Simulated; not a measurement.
# PtRb2Cl6, r2SCAN: a self-consistent calculation at fixed positions

Program: an electronic-structure code (development build), plane waves with its own PAW datasets. The cell matches entry 1010182 of the Crystallography Open Database, at 0.973 times its volume per atom.

## Input

Lengths are in Å, energies in eV and positions fractional. Keys for the starting density, mixing and convergence are left out.

```yaml
crystal:
  lattice:
    - [0.0, 4.896608, 4.896608]
    - [4.896608, 0.0, 4.896608]
    - [4.896608, 4.896608, 0.0]
  atoms:
    - { symbol: Pt, position: [0.0, 0.0, 0.0] }
    - { symbol: Rb, position: [0.25, 0.25, 0.25] }
    - { symbol: Rb, position: [0.75, 0.75, 0.75] }
    - { symbol: Cl, position: [0.765, 0.235, 0.235] }
    - { symbol: Cl, position: [0.235, 0.765, 0.235] }
    - { symbol: Cl, position: [0.235, 0.765, 0.765] }
    - { symbol: Cl, position: [0.765, 0.235, 0.765] }
    - { symbol: Cl, position: [0.235, 0.235, 0.765] }
    - { symbol: Cl, position: [0.765, 0.765, 0.235] }
kpoints:
  mp_grid: { grid: [3, 3, 3], shift: [0.0, 0.0, 0.0] }
magnetization:
  spin_polarized: false
scf:
  occupations: { method: fermi_dirac }
  lower_state_search: "off"
hamiltonian:
  pseudopotentials: { kind: paw }
  xc: r2scan
basis:
  ecutwfc: 500
```

## Result

- Free energy: -25607.2276 eV per cell, -2845.2475 eV per atom (its zero depends on the PAW datasets)
- Energy extrapolated to zero smearing: -25607.2276 eV per cell
- Valence electrons: 78
- k-points at the start of the run: 4
- Spin: not polarised

Electrons near each atom are the smooth valence density's integral over a sphere (radii in Å: Pt 1.40, Rb 1.40, Cl 1.28). The spheres may overlap, only waves up to 11 Å⁻¹ are summed, and the values aren't ionic charges.

| Atom | Electrons |
|---|---|
| Pt 1 | 17.28 |
| Rb 2 | 7.46 |
| Rb 3 | 7.46 |
| Cl 4 | 6.27 |
| Cl 5 | 6.27 |
| Cl 6 | 6.27 |
| Cl 7 | 6.27 |
| Cl 8 | 6.27 |
| Cl 9 | 6.27 |

Long-wave Fourier components of the smooth valence density, as its integral over the cell times exp(-iG·r), in electrons:

| h k l | d, Å | Re | Im |
|---|---|---|---|
| 0 0 1 | 5.654 | 18.5 | 0.00 |
| 0 1 0 | 5.654 | 18.5 | 0.00 |
| 1 0 0 | 5.654 | 18.5 | 0.00 |
| 1 1 1 | 5.654 | 18.5 | 0.00 |
| 0 1 1 | 4.897 | 12.6 | 0.00 |
| 1 0 1 | 4.897 | 12.6 | 0.00 |
| 1 1 0 | 4.897 | 12.6 | 0.00 |
| 0 1 -1 | 3.462 | 13.6 | 0.00 |
| 1 0 -1 | 3.462 | 13.6 | 0.00 |
| 1 1 2 | 3.462 | 13.6 | 0.00 |
| 1 2 1 | 3.462 | 13.6 | 0.00 |
| 1 -1 0 | 3.462 | 13.6 | 0.00 |
| 2 1 1 | 3.462 | 13.6 | 0.00 |
| 0 1 2 | 2.953 | 9.93 | 0.00 |

This state isn't known to be the ground state.
